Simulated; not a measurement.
# Bi2YCrO4, r2SCAN with spin-orbit coupling: a self-consistent calculation at fixed positions

Program: an electronic-structure code (development build), plane waves with its own PAW datasets. The cell is a known structure type with other elements put in, then strained and with its atoms displaced. It was generated, and needn't be a real material.

## Input

Lengths are in Å, energies in eV and positions fractional. Keys for the starting density, mixing and convergence are left out.

```yaml
crystal:
  lattice:
    - [3.614578, -0.006869, -0.034514]
    - [-0.006869, 3.607643, -0.004495]
    - [-0.084583, -0.011016, 8.792912]
  atoms:
    - { symbol: Bi, position: [0.54805, 0.543035, 0.719607] }
    - { symbol: Bi, position: [0.501851, 0.480395, 0.259022] }
    - { symbol: "Y", position: [0.039219, 0.055995, 0.001213] }
    - { symbol: Cr, position: [0.028601, 0.004488, 0.523474], spin: 3, spin_axis: [-0.00962, -0.00125, 0.99995] }
    - { symbol: O, position: [0.536012, 0.987548, 0.844987] }
    - { symbol: O, position: [0.030405, 0.496862, 0.843621] }
    - { symbol: O, position: [0.496968, 0.020089, 0.145844] }
    - { symbol: O, position: [0.014889, 0.515832, 0.155189] }
kpoints:
  mp_grid: { grid: [5, 5, 2], shift: [0.5, 0.0, 0.5] }
magnetization:
  noncollinear: true
  spin_orbit: true
scf:
  occupations: { method: gaussian, width: 0.1017 }
hamiltonian:
  pseudopotentials: { kind: paw_fr }
  xc: r2scan
basis:
  ecutwfc: 500
```

## Result

- Free energy: -34263.5848 eV per cell, -4282.9481 eV per atom (its zero depends on the PAW datasets)
- Energy extrapolated to zero smearing: -34263.5832 eV per cell
- Valence electrons: 79
- k-points at the start of the run: 50
- Spin: spinor wavefunctions
- Total spin moment of the cell: about (0.0, 0.0, 5.2) μB

Electrons near each atom are the smooth valence density's integral over a sphere (radii in Å: Bi 1.40, Y 1.40, Cr 1.40, O 0.95). The spheres may overlap, only waves up to 11 Å⁻¹ are summed, and the values aren't ionic charges. The spin moments are the program's own, under a smooth weight round each atom that overlaps its neighbours', so an atom can show some of a neighbour's spin and they needn't add up to the total.

| Atom | Electrons | Spin moment (x, y, z), μB |
|---|---|---|
| Bi 1 | 13.25 | 0.00, 0.00, 0.05 |
| Bi 2 | 13.39 | 0.00, 0.00, 0.04 |
| Y 3 | 9.40 | 0.00, 0.00, 0.01 |
| Cr 4 | 12.94 | -0.04, 0.00, 3.85 |
| O 5 | 5.89 | 0.00, 0.00, 0.05 |
| O 6 | 5.88 | 0.00, 0.00, 0.04 |
| O 7 | 5.97 | 0.00, 0.00, 0.04 |
| O 8 | 5.95 | 0.00, 0.00, 0.03 |

Long-wave Fourier components of the smooth valence density, as its integral over the cell times exp(-iG·r), in electrons:

| h k l | d, Å | Re | Im |
|---|---|---|---|
| 0 0 1 | 8.792 | 6.67 | 1.91 |
| 0 0 2 | 4.396 | -9.40 | -6.38 |
| 1 0 0 | 3.614 | -1.68 | -0.94 |
| 0 1 0 | 3.608 | -1.77 | -0.98 |
| 1 0 -1 | 3.365 | 0.80 | -2.29 |
| 0 1 -1 | 3.341 | 1.81 | -4.08 |
| 0 1 1 | 3.335 | -5.38 | -0.14 |
| 1 0 1 | 3.320 | -4.72 | 1.44 |
| 0 0 3 | 2.931 | -15.0 | 4.23 |
| 1 0 -2 | 2.818 | 26.9 | -4.00 |
| 0 1 -2 | 2.792 | 27.1 | -1.89 |
| 0 1 2 | 2.785 | 27.7 | -3.94 |
| 1 0 2 | 2.766 | 25.8 | -5.37 |
| 1 -1 0 | 2.558 | 9.70 | -0.44 |

This state isn't known to be the ground state.
